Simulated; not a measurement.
# KS2Yb, LDA: a self-consistent calculation at fixed positions

Program: an electronic-structure code (development build), plane waves with its own PAW datasets. The cell is a crystal's, with a point defect. It was generated, and needn't be a real material.

## Input

Lengths are in Å, energies in eV and positions fractional. Keys for the starting density, mixing and convergence are left out.

```yaml
crystal:
  lattice:
    - [4.030033, -0.062127, 0.000661]
    - [-2.06882, 3.356409, 0.025762]
    - [0.037082, -2.161601, 7.114656]
  atoms:
    - { symbol: K, position: [0.032242, 0.010017, 0.017306] }
    - { symbol: S, position: [0.466282, 0.959237, 0.494337] }
    - { symbol: Yb, position: [0.23997, 0.519897, 0.715411], spin: 1, spin_axis: [0.00499, -0.2907, 0.9568] }
    - { symbol: S, position: [0.82449, 0.563487, 0.308592] }
kpoints:
  mp_grid: { grid: [5, 6, 3], shift: [0.5, 0.0, 0.0] }
magnetization:
  noncollinear: true
  spin_orbit: false
scf:
  occupations: { method: fermi_dirac, width: 0.0467 }
hamiltonian:
  pseudopotentials: { kind: paw }
  xc: lda
basis:
  ecutwfc: 420
```

## Result

- Free energy: -16795.9152 eV per cell, -4198.9788 eV per atom (its zero depends on the PAW datasets)
- Energy extrapolated to zero smearing: -16795.9021 eV per cell
- Valence electrons: 45
- k-points at the start of the run: 46
- Spin: spinor wavefunctions, with every site's spin moment under 0.01 μB

Electrons near each atom are the smooth valence density's integral over a sphere (radii in Å: K 1.40, S 1.32, Yb 1.40). The spheres may overlap, only waves up to 11 Å⁻¹ are summed, and the values aren't ionic charges.

| Atom | Electrons |
|---|---|
| K 1 | 7.96 |
| S 2 | 5.29 |
| Yb 3 | 22.19 |
| S 4 | 5.15 |

Long-wave Fourier components of the smooth valence density, as its integral over the cell times exp(-iG·r), in electrons:

| h k l | d, Å | Re | Im |
|---|---|---|---|
| 0 0 1 | 7.131 | -4.09 | 15.5 |
| 0 0 2 | 3.566 | -10.0 | -6.55 |
| 1 -1 0 | 3.453 | -1.23 | 13.6 |
| 1 0 0 | 3.360 | 4.89 | -16.4 |
| 1 -1 1 | 3.314 | -10.4 | -7.05 |
| 0 1 -1 | 3.277 | 8.15 | 12.8 |
| 1 0 -1 | 3.231 | -11.7 | 3.14 |
| 0 1 0 | 3.188 | -11.5 | 3.56 |
| 1 -1 -1 | 2.936 | 26.0 | -0.07 |
| 1 0 1 | 2.879 | 24.2 | 1.67 |
| 0 1 -2 | 2.804 | 22.3 | -6.41 |
| 1 -1 2 | 2.697 | 12.6 | -12.6 |
| 1 0 -2 | 2.650 | 8.50 | 12.0 |
| 0 1 1 | 2.645 | 5.20 | -15.0 |

This state isn't known to be the ground state.
